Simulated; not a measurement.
# Si2ScCo2, r2SCAN: a self-consistent calculation at fixed positions

Program: an electronic-structure code (development build), plane waves with its own PAW datasets. The cell is a known structure type with other elements put in, then strained and with its atoms displaced. It was generated, and needn't be a real material.

## Input

Lengths are in Å, energies in eV and positions fractional. Keys for the starting density, mixing and convergence are left out.

```yaml
crystal:
  lattice:
    - [-0.01992, 3.857758, 0.027689]
    - [3.84957, -0.01992, -0.007445]
    - [1.923966, 1.884923, -4.725541]
  atoms:
    - { symbol: Si, position: [0.353871, 0.314387, 0.268424] }
    - { symbol: Si, position: [0.576994, 0.591142, 0.787236] }
    - { symbol: Sc, position: [0.937034, 0.992801, 0.049365] }
    - { symbol: Co, position: [0.728403, 0.305721, 0.509084] }
    - { symbol: Co, position: [0.259051, 0.723895, 0.51115] }
kpoints:
  mp_grid: { grid: [5, 5, 4], shift: [0.0, 0.0, 0.0] }
magnetization:
  spin_polarized: false
scf:
  occupations: { method: fermi_dirac }
  lower_state_search: "off"
hamiltonian:
  pseudopotentials: { kind: paw }
  xc: r2scan
basis:
  ecutwfc: 500
```

## Result

- Free energy: -13684.3259 eV per cell, -2736.8652 eV per atom (its zero depends on the PAW datasets)
- Energy extrapolated to zero smearing: -13684.2730 eV per cell
- Valence electrons: 53
- k-points at the start of the run: 51
- Spin: not polarised

Electrons near each atom are the smooth valence density's integral over a sphere (radii in Å: Si 1.40, Sc 1.40, Co 1.39). The spheres may overlap, only waves up to 11 Å⁻¹ are summed, and the values aren't ionic charges.

| Atom | Electrons |
|---|---|
| Si 1 | 4.10 |
| Si 2 | 4.00 |
| Sc 3 | 9.50 |
| Co 4 | 17.25 |
| Co 5 | 17.28 |

Long-wave Fourier components of the smooth valence density, as its integral over the cell times exp(-iG·r), in electrons:

| h k l | d, Å | Re | Im |
|---|---|---|---|
| 0 0 1 | 4.735 | -21.5 | -0.77 |
| 1 0 0 | 3.590 | 1.49 | 2.15 |
| 0 1 1 | 3.571 | 11.1 | -3.31 |
| 0 1 0 | 3.561 | -1.82 | 0.33 |
| 1 0 1 | 3.555 | 7.72 | 0.46 |
| 1 -1 0 | 2.739 | -15.4 | -1.17 |
| 1 1 1 | 2.711 | -16.4 | 4.13 |
| 1 0 -1 | 2.460 | 6.52 | 3.82 |
| 0 1 2 | 2.446 | -0.46 | -1.62 |
| 0 1 -1 | 2.437 | 11.2 | 1.94 |
| 1 0 2 | 2.426 | 3.18 | -0.99 |
| 1 -1 -1 | 2.384 | 24.3 | 7.12 |
| 0 0 2 | 2.368 | 24.9 | -5.37 |
| 1 1 0 | 2.360 | 26.0 | 0.91 |

This state isn't known to be the ground state.
